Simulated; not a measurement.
# Cd2Au2Se4Cs2, r2SCAN: a self-consistent calculation at fixed positions

Program: an electronic-structure code (development build), plane waves with its own PAW datasets. The cell is a known structure type with other elements put in, then strained and with its atoms displaced. It was generated, and needn't be a real material.

## Input

Lengths are in Å, energies in eV and positions fractional. Keys for the starting density, mixing and convergence are left out.

```yaml
crystal:
  lattice:
    - [6.815965, -0.066825, 0.073685]
    - [3.479316, -7.277581, 0.013262]
    - [-0.06757, -0.020257, -6.173037]
  atoms:
    - { symbol: Cd, position: [0.753191, 0.002581, 0.516008] }
    - { symbol: Cd, position: [0.271895, 0.996018, 0.492922] }
    - { symbol: Au, position: [0.484802, 0.01777, 0.991354] }
    - { symbol: Au, position: [0.99731, 0.991889, 0.995017] }
    - { symbol: Se, position: [0.612616, 0.793651, 0.703931] }
    - { symbol: Se, position: [0.892581, 0.198533, 0.702347] }
    - { symbol: Se, position: [0.396235, 0.207386, 0.285876] }
    - { symbol: Se, position: [0.097972, 0.784443, 0.284163] }
    - { symbol: Cs, position: [0.25539, 0.48668, 0.750603] }
    - { symbol: Cs, position: [0.747227, 0.511011, 0.233756] }
kpoints:
  mp_grid: { grid: [3, 3, 3], shift: [0.0, 0.0, 0.0] }
magnetization:
  spin_polarized: false
scf:
  occupations: { method: fermi_dirac }
  lower_state_search: "off"
hamiltonian:
  pseudopotentials: { kind: paw }
  xc: r2scan
basis:
  ecutwfc: 500
```

## Result

- Free energy: -76155.5906 eV per cell, -7615.5591 eV per atom (its zero depends on the PAW datasets)
- Energy extrapolated to zero smearing: -76155.5906 eV per cell
- Valence electrons: 160
- k-points at the start of the run: 14
- Spin: not polarised

Electrons near each atom are the smooth valence density's integral over a sphere (radii in Å: Cd 1.40, Au 1.40, Se 1.40, Cs 1.40). The spheres may overlap, only waves up to 11 Å⁻¹ are summed, and the values aren't ionic charges.

| Atom | Electrons |
|---|---|
| Cd 1 | 18.89 |
| Cd 2 | 18.80 |
| Au 3 | 18.01 |
| Au 4 | 18.02 |
| Se 5 | 15.25 |
| Se 6 | 15.29 |
| Se 7 | 15.32 |
| Se 8 | 15.22 |
| Cs 9 | 6.67 |
| Cs 10 | 6.67 |

Long-wave Fourier components of the smooth valence density, as its integral over the cell times exp(-iG·r), in electrons:

| h k l | d, Å | Re | Im |
|---|---|---|---|
| 0 1 0 | 7.243 | 73.1 | -0.58 |
| 1 1 0 | 6.213 | -2.73 | 4.19 |
| 0 0 1 | 6.172 | -16.1 | 1.90 |
| 1 0 0 | 6.119 | -1.71 | 0.15 |
| 0 1 1 | 4.714 | -5.81 | 2.65 |
| 0 1 -1 | 4.682 | -7.68 | -4.40 |
| 1 1 -1 | 4.416 | -16.6 | 0.66 |
| 1 0 -1 | 4.395 | 25.4 | -1.86 |
| 1 1 1 | 4.342 | 19.2 | 1.84 |
| 1 0 1 | 4.297 | -21.7 | -2.59 |
| 1 2 0 | 3.977 | -0.16 | 1.96 |
| 1 -1 0 | 3.904 | -0.47 | -3.21 |
| 0 2 0 | 3.622 | 22.9 | -3.34 |
| 2 1 0 | 3.407 | 51.6 | 7.74 |

This state isn't known to be the ground state.
